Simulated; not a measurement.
# URh3, PBE: a self-consistent calculation at fixed positions

Program: an electronic-structure code (development build), plane waves with its own PAW datasets. The cell matches entry 2310190 of the Crystallography Open Database, at 1.022 times its volume per atom.

## Input

Lengths are in Å, energies in eV and positions fractional. Keys for the starting density, mixing and convergence are left out.

```yaml
crystal:
  lattice:
    - [4.017005, 0.0, 0.0]
    - [0.0, 4.017005, 0.0]
    - [0.0, 0.0, 4.017005]
  atoms:
    - { symbol: U, position: [0.0, 0.0, 0.0] }
    - { symbol: Rh, position: [0.0, 0.5, 0.5] }
    - { symbol: Rh, position: [0.5, 0.0, 0.5] }
    - { symbol: Rh, position: [0.5, 0.5, 0.0] }
kpoints:
  mp_grid: { grid: [5, 5, 5], shift: [0.5, 0.5, 0.5] }
magnetization:
  spin_polarized: false
scf:
  occupations: { method: fermi_dirac }
  lower_state_search: "off"
hamiltonian:
  pseudopotentials: { kind: paw }
  xc: pbe
basis:
  ecutwfc: 420
```

## Result

- Free energy: -33301.9309 eV per cell, -8325.4827 eV per atom (its zero depends on the PAW datasets)
- Energy extrapolated to zero smearing: -33301.8561 eV per cell
- Valence electrons: 65
- k-points at the start of the run: 10
- Spin: not polarised

Electrons near each atom are the smooth valence density's integral over a sphere (radii in Å: U 1.40, Rh 1.40). The spheres may overlap, only waves up to 11 Å⁻¹ are summed, and the values aren't ionic charges.

| Atom | Electrons |
|---|---|
| U 1 | 11.12 |
| Rh 2 | 16.41 |
| Rh 3 | 16.41 |
| Rh 4 | 16.41 |

Long-wave Fourier components of the smooth valence density, as the integral over the cell of the density times exp(-iG·r), in electrons:

| h k l | d, Å | Re | Im |
|---|---|---|---|
| 0 0 1 | 4.017 | -4.96 | 0.00 |
| 0 1 0 | 4.017 | -4.96 | 0.00 |
| 1 0 0 | 4.017 | -4.96 | 0.00 |
| 0 1 1 | 2.841 | -5.32 | 0.00 |
| 0 1 -1 | 2.841 | -5.32 | 0.00 |
| 1 0 1 | 2.841 | -5.32 | 0.00 |
| 1 0 -1 | 2.841 | -5.32 | 0.00 |
| 1 1 0 | 2.841 | -5.32 | 0.00 |
| 1 -1 0 | 2.841 | -5.32 | 0.00 |
| 1 1 1 | 2.319 | 27.5 | 0.00 |
| 1 1 -1 | 2.319 | 27.5 | 0.00 |
| 1 -1 1 | 2.319 | 27.5 | 0.00 |
| 1 -1 -1 | 2.319 | 27.5 | 0.00 |
| 0 0 2 | 2.009 | 22.0 | 0.00 |

This state isn't known to be the ground state.
